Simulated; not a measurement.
# Ca6Pd2, r2SCAN: a self-consistent calculation at fixed positions

Program: an electronic-structure code (development build), plane waves with its own PAW datasets. The cell is a known structure type with other elements put in, at an estimated volume. It was generated, and needn't be a real material.

## Input

Lengths are in Å, energies in eV and positions fractional. Keys for the starting density, mixing and convergence are left out.

```yaml
crystal:
  lattice:
    - [5.78817495, 0.0, 0.0]
    - [0.0, 5.78817495, 0.0]
    - [0.0, 0.0, 5.78817495]
  atoms:
    - { symbol: Ca, position: [0.25, 0.0, 0.5] }
    - { symbol: Ca, position: [0.5, 0.75, 0.0] }
    - { symbol: Ca, position: [0.75, 0.0, 0.5] }
    - { symbol: Ca, position: [0.5, 0.25, 0.0] }
    - { symbol: Ca, position: [0.0, 0.5, 0.75] }
    - { symbol: Ca, position: [0.0, 0.5, 0.25] }
    - { symbol: Pd, position: [0.0, 0.0, 0.0] }
    - { symbol: Pd, position: [0.5, 0.5, 0.5] }
kpoints:
  mp_grid: { grid: [3, 3, 3], shift: [0.0, 0.0, 0.0] }
magnetization:
  spin_polarized: false
scf:
  occupations: { method: fermi_dirac, width: 0.0789 }
  lower_state_search: "off"
hamiltonian:
  pseudopotentials: { kind: paw }
  xc: r2scan
basis:
  ecutwfc: 500
```

## Result

- Free energy: -24900.8821 eV per cell, -3112.6103 eV per atom (its zero depends on the PAW datasets)
- Energy extrapolated to zero smearing: -24900.7914 eV per cell
- Valence electrons: 96
- k-points at the start of the run: 4
- Spin: not polarised

Electrons near each atom are the smooth valence density's integral over a sphere (radii in Å: Ca 1.40, Pd 1.40). The spheres may overlap, only waves up to 11 Å⁻¹ are summed, and the values aren't ionic charges.

| Atom | Electrons |
|---|---|
| Ca 1 | 8.55 |
| Ca 2 | 8.55 |
| Ca 3 | 8.55 |
| Ca 4 | 8.55 |
| Ca 5 | 8.55 |
| Ca 6 | 8.55 |
| Pd 7 | 17.22 |
| Pd 8 | 17.22 |

Long-wave Fourier components of the smooth valence density, as its integral over the cell times exp(-iG·r), in electrons:

| h k l | d, Å | Re | Im |
|---|---|---|---|
| 0 1 1 | 4.093 | 14.6 | 0.00 |
| 0 1 -1 | 4.093 | 14.6 | 0.00 |
| 1 0 1 | 4.093 | 14.6 | 0.00 |
| 1 0 -1 | 4.093 | 14.6 | 0.00 |
| 1 1 0 | 4.093 | 14.6 | 0.00 |
| 1 -1 0 | 4.093 | 14.6 | 0.00 |
| 0 0 2 | 2.894 | 33.2 | 0.00 |
| 0 2 0 | 2.894 | 33.2 | 0.00 |
| 2 0 0 | 2.894 | 33.2 | 0.00 |
| 0 1 2 | 2.589 | 19.6 | 0.00 |
| 0 1 -2 | 2.589 | 19.6 | 0.00 |
| 0 2 1 | 2.589 | -19.6 | 0.00 |
| 0 2 -1 | 2.589 | -19.6 | 0.00 |
| 1 0 2 | 2.589 | -19.6 | 0.00 |

This state isn't known to be the ground state.
